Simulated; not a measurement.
# Ge4Nb4Ir4, r2SCAN with spin-orbit coupling: a self-consistent calculation at fixed positions

Program: an electronic-structure code (development build), plane waves with its own PAW datasets. The cell is a known structure type with other elements put in, then strained and with its atoms displaced. It was generated, and needn't be a real material.

## Input

Lengths are in Å, energies in eV and positions fractional. Keys for the starting density, mixing and convergence are left out.

```yaml
crystal:
  lattice:
    - [6.525078, -0.005355, 0.04896]
    - [-0.003169, 3.831971, 0.028697]
    - [0.055558, 0.055031, 7.608946]
  atoms:
    - { symbol: Ge, position: [0.712497, 0.254214, 0.402648] }
    - { symbol: Ge, position: [0.757622, 0.828434, 0.859284] }
    - { symbol: Ge, position: [0.231468, 0.249497, 0.105917] }
    - { symbol: Ge, position: [0.244461, 0.75385, 0.610107] }
    - { symbol: Nb, position: [0.914422, 0.253208, 0.647207] }
    - { symbol: Nb, position: [0.495957, 0.693224, 0.18416] }
    - { symbol: Nb, position: [0.4718, 0.279543, 0.840346] }
    - { symbol: Nb, position: [0.010062, 0.71417, 0.329949] }
    - { symbol: Ir, position: [0.355949, 0.203288, 0.424453] }
    - { symbol: Ir, position: [0.165707, 0.767777, 0.901276] }
    - { symbol: Ir, position: [0.869164, 0.170048, 0.075178] }
    - { symbol: Ir, position: [0.63512, 0.771857, 0.578808] }
kpoints:
  mp_grid: { grid: [3, 5, 3], shift: [0.0, 0.0, 0.5] }
magnetization:
  noncollinear: true
  spin_orbit: true
scf:
  occupations: { method: fermi_dirac }
hamiltonian:
  pseudopotentials: { kind: paw_fr }
  xc: r2scan
basis:
  ecutwfc: 500
```

## Result

- Free energy: -83131.6788 eV per cell, -6927.6399 eV per atom (its zero depends on the PAW datasets)
- Energy extrapolated to zero smearing: -83131.5829 eV per cell
- Valence electrons: 176
- k-points at the start of the run: 23
- Spin: spinor wavefunctions, with every site's spin moment under 0.01 μB

Electrons near each atom are the smooth valence density's integral over a sphere (radii in Å: Ge 1.40, Nb 1.40, Ir 1.40). The spheres may overlap, only waves up to 11 Å⁻¹ are summed, and the values aren't ionic charges.

| Atom | Electrons |
|---|---|
| Ge 1 | 14.07 |
| Ge 2 | 13.90 |
| Ge 3 | 13.76 |
| Ge 4 | 13.81 |
| Nb 5 | 11.54 |
| Nb 6 | 11.24 |
| Nb 7 | 11.33 |
| Nb 8 | 11.20 |
| Ir 9 | 16.35 |
| Ir 10 | 16.28 |
| Ir 11 | 16.20 |
| Ir 12 | 16.53 |

Long-wave Fourier components of the smooth valence density, as the integral over the cell of the density times exp(-iG·r), in electrons:

| h k l | d, Å | Re | Im |
|---|---|---|---|
| 0 0 1 | 7.608 | -4.84 | 3.38 |
| 1 0 0 | 6.524 | -3.22 | -0.02 |
| 1 0 1 | 4.989 | 9.85 | -6.33 |
| 1 0 -1 | 4.917 | 17.8 | -5.83 |
| 0 1 0 | 3.832 | 11.0 | -0.14 |
| 0 0 2 | 3.804 | 14.8 | 1.45 |
| 0 1 1 | 3.443 | -17.7 | 2.40 |
| 0 1 -1 | 3.402 | 25.3 | -6.19 |
| 1 0 2 | 3.308 | -4.59 | -6.50 |
| 1 -1 0 | 3.307 | -0.52 | 4.75 |
| 1 1 0 | 3.301 | 8.05 | 7.43 |
| 1 0 -2 | 3.265 | 4.99 | 2.71 |
| 2 0 0 | 3.262 | -24.2 | 3.14 |
| 1 1 1 | 3.051 | -0.14 | 7.74 |

This state isn't known to be the ground state.
